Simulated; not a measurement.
# La3Si6Co6, a composed functional: a self-consistent calculation at fixed positions

Program: an electronic-structure code (development build), plane waves with its own PAW datasets. The cell is a slab in vacuum. It was generated, and needn't be a real material.

## Input

Lengths are in Å, energies in eV and positions fractional. Keys for the starting density, mixing and convergence are left out.

```yaml
crystal:
  lattice:
    - [4.068338, 0.0, 0.0]
    - [0.23409, 3.870421, 0.0]
    - [0.0, 0.0, 30.6778235]
  atoms:
    - { symbol: La, position: [0.163878, 0.192921, 0.31517026] }
    - { symbol: La, position: [0.657114, 0.744176, 0.47605299] }
    - { symbol: La, position: [0.140283, 0.307438, 0.63918846] }
    - { symbol: Si, position: [0.682974, 0.692145, 0.35044574] }
    - { symbol: Si, position: [0.123748, 0.258413, 0.51492457] }
    - { symbol: Si, position: [0.612022, 0.796131, 0.67926385] }
    - { symbol: Si, position: [0.711232, 0.673233, 0.27707311] }
    - { symbol: Si, position: [0.139474, 0.200238, 0.43534887] }
    - { symbol: Si, position: [0.608947, 0.737299, 0.6040303] }
    - { symbol: Co, position: [0.173369, 0.704869, 0.39669429] }
    - { symbol: Co, position: [0.630033, 0.274153, 0.56084418] }
    - { symbol: Co, position: [0.114808, 0.802033, 0.72292689] }
    - { symbol: Co, position: [0.674817, 0.213853, 0.39163292] }
    - { symbol: Co, position: [0.138732, 0.73177, 0.55741677] }
    - { symbol: Co, position: [0.65145, 0.287665, 0.72097549] }
kpoints:
  mp_grid: { grid: [5, 5, 1], shift: [0.5, 0.5, 0.0] }
magnetization:
  spin_polarized: false
scf:
  occupations: { method: fermi_dirac }
  lower_state_search: "off"
hamiltonian:
  pseudopotentials: { kind: paw }
  xc:
    exchange: { pbe: { weight: 1.0, kappa: 0.975, mu: 0.1526 } }
    correlation: pbe
efield:
  axis: 3
  dipole_correction: true
  amplitude: -0.278
basis:
  ecutwfc: 420
```

## Result

- Free energy: -52908.6308 eV per cell, -3527.2421 eV per atom (its zero depends on the PAW datasets)
- Energy extrapolated to zero smearing: -52908.3665 eV per cell
- Valence electrons: 159
- k-points at the start of the run: 13
- Spin: not polarised

Electrons near each atom are the smooth valence density's integral over a sphere (radii in Å: La 1.40, Si 1.40, Co 1.39). The spheres may overlap, only waves up to 11 Å⁻¹ are summed, and the values aren't ionic charges.

| Atom | Electrons |
|---|---|
| La 1 | 8.40 |
| La 2 | 8.39 |
| La 3 | 8.41 |
| Si 4 | 3.84 |
| Si 5 | 3.70 |
| Si 6 | 3.73 |
| Si 7 | 3.27 |
| Si 8 | 3.78 |
| Si 9 | 3.81 |
| Co 10 | 16.90 |
| Co 11 | 16.83 |
| Co 12 | 16.33 |
| Co 13 | 16.92 |
| Co 14 | 16.84 |
| Co 15 | 16.44 |

Long-wave Fourier components of the smooth valence density, as its integral over the cell times exp(-iG·r), in electrons:

| h k l | d, Å | Re | Im |
|---|---|---|---|
| 0 0 1 | 30.678 | -102 | 19.2 |
| 0 0 2 | 15.339 | 2.44 | -0.94 |
| 0 0 3 | 10.226 | 30.1 | -22.9 |
| 0 0 4 | 7.670 | -3.78 | 2.59 |
| 0 0 5 | 6.136 | 1.70 | 43.5 |
| 0 0 6 | 5.113 | -37.6 | -54.5 |
| 0 0 7 | 4.383 | 47.0 | 22.2 |
| 1 0 0 | 4.061 | 3.98 | 0.34 |
| 1 0 1 | 4.026 | -1.79 | 1.27 |
| 1 0 -1 | 4.026 | 0.50 | -0.99 |
| 1 0 2 | 3.926 | -5.42 | 0.41 |
| 1 0 -2 | 3.926 | -3.57 | 0.45 |
| 0 1 0 | 3.870 | -4.30 | -2.10 |
| 0 1 1 | 3.840 | 4.76 | -1.85 |

This state isn't known to be the ground state.
